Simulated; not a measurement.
# Fe2Yb4S8, a composed functional: a self-consistent calculation at fixed positions

Program: an electronic-structure code (development build), plane waves with its own PAW datasets. The cell matches entry 1536478 of the Crystallography Open Database, at 0.968 times its volume per atom.

## Input

Lengths are in Å, energies in eV and positions fractional. Keys for the starting density, mixing and convergence are left out.

```yaml
crystal:
  lattice:
    - [0.0, 5.36054885, 5.36054885]
    - [5.36054885, 0.0, 5.36054885]
    - [5.36054885, 5.36054885, 0.0]
  atoms:
    - { symbol: Fe, position: [0.0, 0.0, 0.0] }
    - { symbol: Fe, position: [0.25, 0.25, 0.25] }
    - { symbol: Yb, position: [0.625, 0.625, 0.625] }
    - { symbol: Yb, position: [0.125, 0.625, 0.625] }
    - { symbol: Yb, position: [0.625, 0.625, 0.125] }
    - { symbol: Yb, position: [0.625, 0.125, 0.625] }
    - { symbol: S, position: [0.377, 0.377, 0.377] }
    - { symbol: S, position: [0.381, 0.873, 0.873] }
    - { symbol: S, position: [0.377, 0.377, 0.869] }
    - { symbol: S, position: [0.873, 0.381, 0.873] }
    - { symbol: S, position: [0.869, 0.377, 0.377] }
    - { symbol: S, position: [0.873, 0.873, 0.873] }
    - { symbol: S, position: [0.377, 0.869, 0.377] }
    - { symbol: S, position: [0.873, 0.873, 0.381] }
kpoints:
  mp_grid: { grid: [3, 3, 3], shift: [0.0, 0.0, 0.0] }
magnetization:
  spin_polarized: false
scf:
  occupations: { method: fermi_dirac }
  lower_state_search: "off"
hamiltonian:
  pseudopotentials: { kind: paw }
  xc:
    exchange: { pbe: { weight: 1.0, kappa: 0.803, mu: 0.1585 } }
    correlation: pbe
basis:
  ecutwfc: 420
```

## Result

- Free energy: -70896.2064 eV per cell, -5064.0147 eV per atom (its zero depends on the PAW datasets)
- Energy extrapolated to zero smearing: -70895.7256 eV per cell
- Valence electrons: 176
- k-points at the start of the run: 4
- Spin: not polarised

Electrons near each atom are the smooth valence density's integral over a sphere (radii in Å: Fe 1.40, Yb 1.40, S 1.32). The spheres may overlap, only waves up to 11 Å⁻¹ are summed, and the values aren't ionic charges.

| Atom | Electrons |
|---|---|
| Fe 1 | 15.41 |
| Fe 2 | 15.41 |
| Yb 3 | 22.16 |
| Yb 4 | 22.16 |
| Yb 5 | 22.16 |
| Yb 6 | 22.16 |
| S 7 | 5.39 |
| S 8 | 5.39 |
| S 9 | 5.39 |
| S 10 | 5.39 |
| S 11 | 5.39 |
| S 12 | 5.39 |
| S 13 | 5.39 |
| S 14 | 5.39 |

Long-wave Fourier components of the smooth valence density, as its integral over the cell times exp(-iG·r), in electrons:

| h k l | d, Å | Re | Im |
|---|---|---|---|
| 1 1 1 | 6.190 | -16.3 | -16.3 |
| 0 0 1 | 6.190 | -16.3 | 16.3 |
| 0 1 0 | 6.190 | -16.3 | 16.3 |
| 1 0 0 | 6.190 | -16.3 | 16.3 |
| 0 1 -1 | 3.791 | 25.2 | 0.00 |
| 1 0 -1 | 3.791 | 25.2 | 0.00 |
| 1 1 2 | 3.791 | 25.2 | 0.00 |
| 1 2 1 | 3.791 | 25.2 | 0.00 |
| 1 -1 0 | 3.791 | 25.2 | 0.00 |
| 2 1 1 | 3.791 | 25.2 | 0.00 |
| 0 2 1 | 3.232 | 35.9 | 35.9 |
| 1 2 0 | 3.232 | 35.9 | 35.9 |
| 1 2 2 | 3.232 | 35.9 | -35.9 |
| 2 0 1 | 3.232 | 35.9 | 35.9 |

This state isn't known to be the ground state.
